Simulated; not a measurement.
# F6CrHg, PBE: a self-consistent calculation at fixed positions

Program: an electronic-structure code (development build), plane waves with its own PAW datasets. The cell is strained, with displaced atoms. It was generated, and needn't be a real material.

## Input

Lengths are in Å, energies in eV and positions fractional. Keys for the starting density, mixing and convergence are left out.

```yaml
crystal:
  lattice:
    - [5.13628, 0.059448, 0.021417]
    - [-2.516657, 4.44456, -0.013494]
    - [-0.014463, -2.985835, 4.807286]
  atoms:
    - { symbol: F, position: [0.262981, 0.88199, 0.785734] }
    - { symbol: F, position: [0.906209, 0.100473, 0.765892] }
    - { symbol: F, position: [0.602175, 0.529062, 0.763905] }
    - { symbol: F, position: [0.765948, 0.111362, 0.183691] }
    - { symbol: F, position: [0.057393, 0.779162, 0.165587] }
    - { symbol: F, position: [0.392435, 0.430374, 0.225402] }
    - { symbol: Cr, position: [0.94933, 0.97055, 0.971018] }
    - { symbol: Hg, position: [0.45834, 0.945343, 0.493643] }
kpoints:
  mp_grid: { grid: [4, 5, 4], shift: [0.5, 0.0, 0.0] }
magnetization:
  spin_polarized: true
  magnetic_field: -71.88
scf:
  occupations: { method: cold, width: 0.0134 }
hamiltonian:
  pseudopotentials: { kind: paw }
  xc: pbe
basis:
  ecutwfc: 420
```

## Result

- Free energy: -22039.7063 eV per cell, -2754.9633 eV per atom (its zero depends on the PAW datasets)
- Energy extrapolated to zero smearing: -22039.7063 eV per cell
- Valence electrons: 76
- k-points at the start of the run: 40
- Spin: collinear
- Total spin moment of the cell: about -2.0 μB

Electrons near each atom are the smooth valence density's integral over a sphere (radii in Å: F 0.96, Cr 1.40, Hg 1.40). The spheres may overlap, only waves up to 11 Å⁻¹ are summed, and the values aren't ionic charges. The spin moments are the program's own, from other spheres that don't overlap.

| Atom | Electrons | Spin moment, μB |
|---|---|---|
| F 1 | 6.72 | 0.00 |
| F 2 | 6.79 | -0.02 |
| F 3 | 6.70 | -0.05 |
| F 4 | 6.76 | -0.02 |
| F 5 | 6.66 | 0.02 |
| F 6 | 6.65 | 0.00 |
| Cr 7 | 15.56 | -1.43 |
| Hg 8 | 18.48 | 0.01 |

Long-wave Fourier components of the smooth valence density, as its integral over the cell times exp(-iG·r), in electrons:

| h k l | d, Å | Re | Im |
|---|---|---|---|
| 0 0 1 | 4.805 | 4.48 | 2.63 |
| 1 0 0 | 4.303 | -3.40 | 0.36 |
| 0 1 -1 | 4.274 | 1.34 | -6.45 |
| 1 -1 0 | 4.208 | 0.09 | 1.90 |
| 1 0 -1 | 3.805 | 27.9 | 5.78 |
| 0 1 0 | 3.799 | 27.3 | 7.99 |
| 1 -1 1 | 3.775 | 24.8 | 2.51 |
| 1 0 1 | 2.822 | 20.0 | 6.84 |
| 0 1 -2 | 2.808 | 18.6 | 2.95 |
| 1 -1 -1 | 2.780 | 17.6 | -4.14 |
| 1 1 -1 | 2.605 | 2.73 | 7.90 |
| 2 -1 0 | 2.568 | 1.71 | 8.16 |
| 1 -2 1 | 2.553 | 7.47 | 0.80 |
| 0 1 1 | 2.422 | -2.16 | 3.06 |

This state isn't known to be the ground state.
